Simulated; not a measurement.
# Al2Pb2Cl2O8, a composed functional: a self-consistent calculation at fixed positions

Program: an electronic-structure code (development build), plane waves with its own PAW datasets. The cell is a known structure type with other elements put in, at an estimated volume. It was generated, and needn't be a real material.

## Input

Lengths are in Å, energies in eV and positions fractional. Keys for the starting density, mixing and convergence are left out.

```yaml
crystal:
  lattice:
    - [5.639162, 0.0, 0.0]
    - [0.0, 9.371036, 0.0]
    - [0.0, 0.0, 4.433493]
  atoms:
    - { symbol: Al, position: [0.0, 0.13176, 0.24821] }
    - { symbol: Al, position: [0.5, 0.86824, 0.74821] }
    - { symbol: Pb, position: [0.5, 0.32266, 0.7156] }
    - { symbol: Pb, position: [0.0, 0.67734, 0.2156] }
    - { symbol: Cl, position: [0.5, 0.5359, 0.1625] }
    - { symbol: Cl, position: [0.0, 0.4641, 0.6625] }
    - { symbol: O, position: [0.0, 0.9567, 0.143] }
    - { symbol: O, position: [0.5, 0.0433, 0.643] }
    - { symbol: O, position: [0.2526, 0.2225, 0.139] }
    - { symbol: O, position: [0.2474, 0.7775, 0.639] }
    - { symbol: O, position: [0.7474, 0.2225, 0.139] }
    - { symbol: O, position: [0.7526, 0.7775, 0.639] }
    - { symbol: O, position: [0.0, 0.133, 0.622] }
    - { symbol: O, position: [0.5, 0.867, 0.122] }
kpoints:
  mp_grid: { grid: [3, 2, 4], shift: [0.5, 0.5, 0.5] }
magnetization:
  spin_polarized: false
scf:
  occupations: { method: fermi_dirac }
  lower_state_search: "off"
hamiltonian:
  pseudopotentials: { kind: paw }
  xc: { exchange: rpw86, correlation: pbe }
basis:
  ecutwfc: 420
```

## Result

- Free energy: -31841.9251 eV per cell, -2274.4232 eV per atom (its zero depends on the PAW datasets)
- Energy extrapolated to zero smearing: -31841.5662 eV per cell
- Valence electrons: 96
- k-points at the start of the run: 4
- Spin: not polarised

Electrons near each atom are the smooth valence density's integral over a sphere (radii in Å: Al 1.40, Pb 1.40, Cl 1.28, O 0.95). The spheres may overlap, only waves up to 11 Å⁻¹ are summed, and the values aren't ionic charges.

| Atom | Electrons |
|---|---|
| Al 1 | 5.14 |
| Al 2 | 5.14 |
| Pb 3 | 11.66 |
| Pb 4 | 11.66 |
| Cl 5 | 6.12 |
| Cl 6 | 6.12 |
| O 7 | 5.45 |
| O 8 | 5.45 |
| O 9 | 5.49 |
| O 10 | 5.49 |
| O 11 | 5.49 |
| O 12 | 5.49 |
| O 13 | 5.46 |
| O 14 | 5.46 |

Long-wave Fourier components of the smooth valence density, as its integral over the cell times exp(-iG·r), in electrons:

| h k l | d, Å | Re | Im |
|---|---|---|---|
| 0 1 0 | 9.371 | 2.51 | 0.00 |
| 1 1 0 | 4.832 | 0.00 | 9.44 |
| 1 -1 0 | 4.832 | 0.00 | -9.44 |
| 0 2 0 | 4.686 | -15.3 | 0.00 |
| 0 1 1 | 4.008 | 8.49 | -1.12 |
| 0 1 -1 | 4.008 | -8.49 | -1.12 |
| 1 2 0 | 3.604 | 0.00 | -16.2 |
| 1 -2 0 | 3.604 | 0.00 | 16.2 |
| 1 0 1 | 3.485 | -1.87 | -11.4 |
| 1 0 -1 | 3.485 | -1.87 | 11.4 |
| 1 1 1 | 3.267 | 3.48 | -3.05 |
| 1 1 -1 | 3.267 | 3.48 | 3.05 |
| 1 -1 1 | 3.267 | 3.48 | -3.05 |
| 1 -1 -1 | 3.267 | 3.48 | 3.05 |

This state isn't known to be the ground state.
